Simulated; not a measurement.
# Se2CeRb, PBE: a self-consistent calculation at fixed positions

Program: an electronic-structure code (development build), plane waves with its own PAW datasets. The cell matches entry 4318770 of the Crystallography Open Database, at 1.039 times its volume per atom.

## Input

Lengths are in Å, energies in eV and positions fractional. Keys for the starting density, mixing and convergence are left out.

```yaml
crystal:
  lattice:
    - [2.221782, 3.848237, 0.0]
    - [-2.221782, 3.848237, 0.0]
    - [-2.221782, 1.282742, 7.986455]
  atoms:
    - { symbol: Se, position: [0.2345, 0.531, 0.7035] }
    - { symbol: Se, position: [0.7655, 0.469, 0.2965] }
    - { symbol: Ce, position: [0.5, 0.0, 0.5] }
    - { symbol: Rb, position: [0.0, 0.0, 0.0] }
kpoints:
  mp_grid: { grid: [5, 5, 3], shift: [0.0, 0.0, 0.5] }
magnetization:
  spin_polarized: false
scf:
  occupations: { method: fermi_dirac }
  lower_state_search: "off"
hamiltonian:
  pseudopotentials: { kind: paw }
  xc: pbe
basis:
  ecutwfc: 420
```

## Result

- Free energy: -20787.8126 eV per cell, -5196.9531 eV per atom (its zero depends on the PAW datasets)
- Energy extrapolated to zero smearing: -20787.6471 eV per cell
- Valence electrons: 53
- k-points at the start of the run: 24
- Spin: not polarised

Electrons near each atom are the smooth valence density's integral over a sphere (radii in Å: Se 1.40, Ce 1.40, Rb 1.40). The spheres may overlap, only waves up to 11 Å⁻¹ are summed, and the values aren't ionic charges.

| Atom | Electrons |
|---|---|
| Se 1 | 15.07 |
| Se 2 | 15.07 |
| Ce 3 | 9.26 |
| Rb 4 | 7.47 |

Long-wave Fourier components of the smooth valence density, as its integral over the cell times exp(-iG·r), in electrons:

| h k l | d, Å | Re | Im |
|---|---|---|---|
| 0 0 1 | 7.987 | -11.1 | 0.00 |
| 0 0 2 | 3.993 | -9.15 | 0.00 |
| 1 1 0 | 3.800 | 1.53 | 0.00 |
| 1 0 0 | 3.800 | 1.53 | 0.00 |
| 0 1 1 | 3.800 | 1.53 | 0.00 |
| 1 0 -1 | 3.664 | -12.9 | 0.00 |
| 1 1 1 | 3.664 | -12.9 | 0.00 |
| 0 1 0 | 3.664 | -12.9 | 0.00 |
| 1 1 -1 | 3.238 | 31.0 | 0.00 |
| 1 0 1 | 3.238 | 31.0 | 0.00 |
| 0 1 2 | 3.238 | 31.0 | 0.00 |
| 1 0 -2 | 3.001 | 9.80 | 0.00 |
| 1 1 2 | 3.001 | 9.80 | 0.00 |
| 0 1 -1 | 3.001 | 9.80 | 0.00 |

This state isn't known to be the ground state.
